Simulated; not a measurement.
# As2EuMn2, PBE +U: a self-consistent calculation at fixed positions

Program: an electronic-structure code (development build), plane waves with its own PAW datasets. The cell is strained, with displaced atoms. It was generated, and needn't be a real material.

## Input

Lengths are in Å, energies in eV and positions fractional. Keys for the starting density, mixing and convergence are left out.

```yaml
crystal:
  lattice:
    - [2.121308, 3.670292, -0.005172]
    - [-2.168209, 3.69737, -0.025808]
    - [0.034778, -0.030145, 7.204248]
  atoms:
    - { symbol: As, position: [0.342725, 0.355827, 0.257459] }
    - { symbol: As, position: [0.696697, 0.615029, 0.735725] }
    - { symbol: Eu, position: [0.007768, 0.96197, 0.025251] }
    - { symbol: Mn, position: [0.339725, 0.293671, 0.633904] }
    - { symbol: Mn, position: [0.68419, 0.666146, 0.37063] }
kpoints:
  mp_grid: { grid: [5, 5, 3], shift: [0.0, 0.5, 0.0] }
magnetization:
  spin_polarized: true
scf:
  occupations: { method: gaussian, width: 0.1119 }
hamiltonian:
  pseudopotentials: { kind: paw }
  xc: pbe
  hubbard:
    projectors: all-electron-ortho-atomic
    sites:
      - { species: Eu, l: f, u_eff: 6.57 }
      - { species: Mn, l: d, u_eff: 2.69 }
basis:
  ecutwfc: 420
```

## Result

- Free energy: -26276.9366 eV per cell, -5255.3873 eV per atom (its zero depends on the PAW datasets)
- Energy extrapolated to zero smearing: -26276.9360 eV per cell
- Valence electrons: 77
- k-points at the start of the run: 38
- Spin: collinear
- Total spin moment of the cell: about -7.0 μB

Electrons near each atom are the smooth valence density's integral over a sphere (radii in Å: As 1.40, Eu 1.40, Mn 1.40). The spheres may overlap, only waves up to 11 Å⁻¹ are summed, and the values aren't ionic charges. The spin moments are the program's own, from other spheres that don't overlap.

| Atom | Electrons | Spin moment, μB |
|---|---|---|
| As 1 | 14.33 | 0.02 |
| As 2 | 14.27 | 0.04 |
| Eu 3 | 14.91 | -6.83 |
| Mn 4 | 14.04 | -4.17 |
| Mn 5 | 14.06 | 4.19 |

Long-wave Fourier components of the smooth valence density, as its integral over the cell times exp(-iG·r), in electrons:

| h k l | d, Å | Re | Im |
|---|---|---|---|
| 0 0 1 | 7.204 | -5.77 | -2.14 |
| 0 1 0 | 3.727 | -13.4 | 0.17 |
| 1 0 0 | 3.687 | -9.33 | 1.51 |
| 1 1 0 | 3.683 | -11.1 | 1.69 |
| 0 0 2 | 3.602 | -13.5 | -4.46 |
| 0 1 -1 | 3.327 | 17.5 | 4.01 |
| 0 1 1 | 3.294 | 16.4 | 1.49 |
| 1 1 -1 | 3.291 | 12.0 | 6.09 |
| 1 0 1 | 3.287 | 12.8 | -2.15 |
| 1 0 -1 | 3.276 | 22.9 | -1.29 |
| 1 1 1 | 3.269 | 27.9 | 0.00 |
| 0 1 -2 | 2.606 | 35.5 | 7.79 |
| 1 1 -2 | 2.586 | 2.51 | 2.41 |
| 1 0 2 | 2.582 | 2.41 | -2.24 |

This state isn't known to be the ground state.
